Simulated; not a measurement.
# Ca, a composed functional: a self-consistent calculation at fixed positions

Program: an electronic-structure code (development build), plane waves with its own PAW datasets. The system is an isolated atom, molecule or cluster in a periodic box.

## Input

Lengths are in Å, energies in eV and positions fractional. Keys for the starting density, mixing and convergence are left out.

```yaml
crystal:
  lattice:
    - [11.653366, 0.0, 0.0]
    - [0.0, 9.525134, 0.0]
    - [0.0, 0.0, 8.662275]
  atoms:
    - { symbol: Ca, position: [0.966169, 0.078086, 0.68594] }
kpoints:
  mp_grid: { grid: [1, 1, 1], shift: [0.0, 0.0, 0.0] }
magnetization:
  spin_polarized: false
scf:
  occupations: { method: fermi_dirac }
  lower_state_search: "off"
hamiltonian:
  pseudopotentials: { kind: paw }
  xc: { exchange: { pbe: 0.73, slater: 0.27 }, correlation: pbe }
basis:
  ecutwfc: 420
```

## Result

- Free energy: -1797.0741 eV per cell, -1797.0741 eV per atom (its zero depends on the PAW datasets)
- Energy extrapolated to zero smearing: -1797.0736 eV per cell
- Valence electrons: 10
- k-points at the start of the run: 1
- Spin: not polarised

Electrons near each atom are the smooth valence density's integral over a sphere (radii in Å: Ca 1.40). The spheres may overlap, only waves up to 11 Å⁻¹ are summed, and the values aren't ionic charges.

| Atom | Electrons |
|---|---|
| Ca 1 | 8.19 |

Long-wave Fourier components of the smooth valence density, as its integral over the cell times exp(-iG·r), in electrons:

| h k l | d, Å | Re | Im |
|---|---|---|---|
| 1 0 0 | 11.653 | 9.15 | 1.98 |
| 0 1 0 | 9.525 | 8.00 | -4.27 |
| 0 0 1 | 8.662 | -3.48 | 8.17 |
| 1 1 0 | 7.375 | 8.25 | -2.35 |
| 1 -1 0 | 7.375 | 6.54 | 5.54 |
| 1 0 1 | 6.952 | -4.86 | 6.88 |
| 1 0 -1 | 6.952 | -1.59 | -8.27 |
| 0 1 1 | 6.409 | 0.72 | 8.17 |
| 0 1 -1 | 6.409 | -6.39 | -5.15 |
| 2 0 0 | 5.827 | 7.27 | 3.29 |
| 1 1 1 | 5.615 | -0.97 | 7.78 |
| 1 1 -1 | 5.615 | -4.93 | -6.09 |
| 1 -1 1 | 5.615 | -7.00 | 3.52 |
| 1 -1 -1 | 5.615 | 2.32 | -7.49 |

This state isn't known to be the ground state.
